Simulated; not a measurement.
# TeSb2Cl6, PBEsol: a self-consistent calculation at fixed positions

Program: an electronic-structure code (development build), plane waves with its own PAW datasets. The cell is a known structure type with other elements put in, at an estimated volume. It was generated, and needn't be a real material.

## Input

Lengths are in Å, energies in eV and positions fractional. Keys for the starting density, mixing and convergence are left out.

```yaml
crystal:
  lattice:
    - [0.0, 7.058064, 0.0]
    - [7.058064, 0.0, 0.0]
    - [3.529032, 3.529032, -4.990848]
  atoms:
    - { symbol: Te, position: [0.0, 0.0, 0.0] }
    - { symbol: Sb, position: [0.25, 0.75, 0.5] }
    - { symbol: Sb, position: [0.75, 0.25, 0.5] }
    - { symbol: Cl, position: [0.25, 0.25, 0.5] }
    - { symbol: Cl, position: [0.75, 0.75, 0.5] }
    - { symbol: Cl, position: [0.251, 0.251, 0.0] }
    - { symbol: Cl, position: [0.251, 0.749, 0.0] }
    - { symbol: Cl, position: [0.749, 0.749, 0.0] }
    - { symbol: Cl, position: [0.749, 0.251, 0.0] }
kpoints:
  mp_grid: { grid: [3, 3, 4], shift: [0.0, 0.0, 0.0] }
magnetization:
  spin_polarized: false
scf:
  occupations: { method: methfessel_paxton, width: 0.1369 }
  lower_state_search: "off"
hamiltonian:
  pseudopotentials: { kind: paw }
  xc: pbesol
basis:
  ecutwfc: 420
```

## Result

- Free energy: -26082.4453 eV per cell, -2898.0495 eV per atom (its zero depends on the PAW datasets)
- Energy extrapolated to zero smearing: -26082.4444 eV per cell
- Valence electrons: 88
- k-points at the start of the run: 14
- Spin: not polarised

Electrons near each atom are the smooth valence density's integral over a sphere (radii in Å: Te 1.40, Sb 1.40, Cl 1.28). The spheres may overlap, only waves up to 11 Å⁻¹ are summed, and the values aren't ionic charges.

| Atom | Electrons |
|---|---|
| Te 1 | 13.96 |
| Sb 2 | 12.65 |
| Sb 3 | 12.65 |
| Cl 4 | 6.13 |
| Cl 5 | 6.13 |
| Cl 6 | 6.12 |
| Cl 7 | 6.12 |
| Cl 8 | 6.12 |
| Cl 9 | 6.12 |

Long-wave Fourier components of the smooth valence density, as its integral over the cell times exp(-iG·r), in electrons:

| h k l | d, Å | Re | Im |
|---|---|---|---|
| 0 1 0 | 5.763 | 13.1 | 0.00 |
| 0 1 1 | 5.763 | 13.1 | 0.00 |
| 1 0 0 | 5.763 | 13.1 | 0.00 |
| 1 0 1 | 5.763 | 13.1 | 0.00 |
| 0 0 1 | 4.991 | -0.34 | 0.00 |
| 1 1 1 | 4.991 | -0.31 | 0.00 |
| 1 -1 0 | 4.991 | -0.31 | 0.00 |
| 1 1 0 | 3.529 | 21.5 | 0.00 |
| 1 1 2 | 3.529 | 21.6 | 0.00 |
| 1 -1 1 | 3.529 | 21.6 | 0.00 |
| 1 -1 -1 | 3.529 | 21.6 | 0.00 |
| 0 2 1 | 3.529 | 21.6 | 0.00 |
| 2 0 1 | 3.529 | 21.6 | 0.00 |
| 0 1 2 | 3.010 | 9.13 | 0.00 |

This state isn't known to be the ground state.
